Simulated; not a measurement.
# Nd2Au2K2O6, a composed functional +U: a self-consistent calculation at fixed positions

Program: an electronic-structure code (development build), plane waves with its own PAW datasets. The cell is a known structure type with other elements put in, at an estimated volume. It was generated, and needn't be a real material.

## Input

Lengths are in Å, energies in eV and positions fractional. Keys for the starting density, mixing and convergence are left out.

```yaml
crystal:
  lattice:
    - [0.0, 3.982169, 0.0]
    - [6.665873, -1.991085, 0.0]
    - [1.922282, 0.0, -7.189116]
  atoms:
    - { symbol: Nd, position: [0.65034, 0.30068, 0.92053] }
    - { symbol: Nd, position: [0.34966, 0.69932, 0.07947] }
    - { symbol: Au, position: [0.00657, 0.01314, 0.22218] }
    - { symbol: Au, position: [0.99343, 0.98686, 0.77782] }
    - { symbol: K, position: [0.35705, 0.7141, 0.56401] }
    - { symbol: K, position: [0.64295, 0.2859, 0.43599] }
    - { symbol: O, position: [0.8318, 0.6636, 0.8674] }
    - { symbol: O, position: [0.1682, 0.3364, 0.1326] }
    - { symbol: O, position: [0.4937, 0.9874, 0.8019] }
    - { symbol: O, position: [0.5063, 0.0126, 0.1981] }
    - { symbol: O, position: [0.1516, 0.3032, 0.7212] }
    - { symbol: O, position: [0.8484, 0.6968, 0.2788] }
kpoints:
  mp_grid: { grid: [5, 3, 3], shift: [0.0, 0.5, 0.0] }
magnetization:
  spin_polarized: false
scf:
  occupations: { method: fermi_dirac }
hamiltonian:
  pseudopotentials: { kind: paw }
  xc:
    exchange: { pbe: { weight: 1.0, kappa: 1.19, mu: 0.2293 } }
    correlation: pbe
  hubbard:
    projectors: all-electron-ortho-atomic
    sites:
      - { species: Au, l: d, u_eff: 5.57 }
      - { species: O, l: p, u_eff: 1.55 }
basis:
  ecutwfc: 420
```

## Result

- Free energy: -47544.2164 eV per cell, -3962.0180 eV per atom (its zero depends on the PAW datasets)
- Energy extrapolated to zero smearing: -47543.5978 eV per cell
- Valence electrons: 120
- k-points at the start of the run: 23
- Spin: not polarised

Electrons near each atom are the smooth valence density's integral over a sphere (radii in Å: Nd 1.40, Au 1.40, K 1.40, O 0.95). The spheres may overlap, only waves up to 11 Å⁻¹ are summed, and the values aren't ionic charges.

| Atom | Electrons |
|---|---|
| Nd 1 | 11.52 |
| Nd 2 | 11.52 |
| Au 3 | 18.36 |
| Au 4 | 18.36 |
| K 5 | 7.88 |
| K 6 | 7.88 |
| O 7 | 5.66 |
| O 8 | 5.66 |
| O 9 | 5.78 |
| O 10 | 5.78 |
| O 11 | 5.66 |
| O 12 | 5.66 |

Eigenvalues of the Hubbard occupation matrices (for one spin):

- Au 3 5d: 0.79 0.94 0.99 0.99 0.99
- Au 4 5d: 0.79 0.94 0.99 0.99 0.99
- O 7 2p: 0.77 0.86 0.87
- O 8 2p: 0.77 0.86 0.87
- O 9 2p: 0.73 0.89 0.89
- O 10 2p: 0.73 0.89 0.89
- O 11 2p: 0.77 0.87 0.88
- O 12 2p: 0.77 0.87 0.88

Long-wave Fourier components of the smooth valence density, as its integral over the cell times exp(-iG·r), in electrons:

| h k l | d, Å | Re | Im |
|---|---|---|---|
| 0 0 1 | 7.189 | 21.8 | 0.00 |
| 0 1 0 | 6.440 | 24.8 | 0.00 |
| 0 1 1 | 5.564 | 7.14 | 0.00 |
| 0 1 -1 | 4.279 | -0.46 | 0.00 |
| 1 0 0 | 3.804 | 11.1 | 0.00 |
| 1 -1 0 | 3.804 | 11.1 | 0.00 |
| 0 0 2 | 3.595 | -26.6 | 0.00 |
| 0 1 2 | 3.554 | -25.9 | 0.00 |
| 1 0 1 | 3.474 | 0.60 | 0.00 |
| 1 -1 -1 | 3.474 | 0.60 | 0.00 |
| 0 2 1 | 3.271 | -2.90 | 0.00 |
| 1 0 -1 | 3.261 | 3.59 | 0.00 |
| 1 -1 1 | 3.261 | 3.59 | 0.00 |
| 0 2 0 | 3.220 | 0.72 | 0.00 |

This state isn't known to be the ground state.
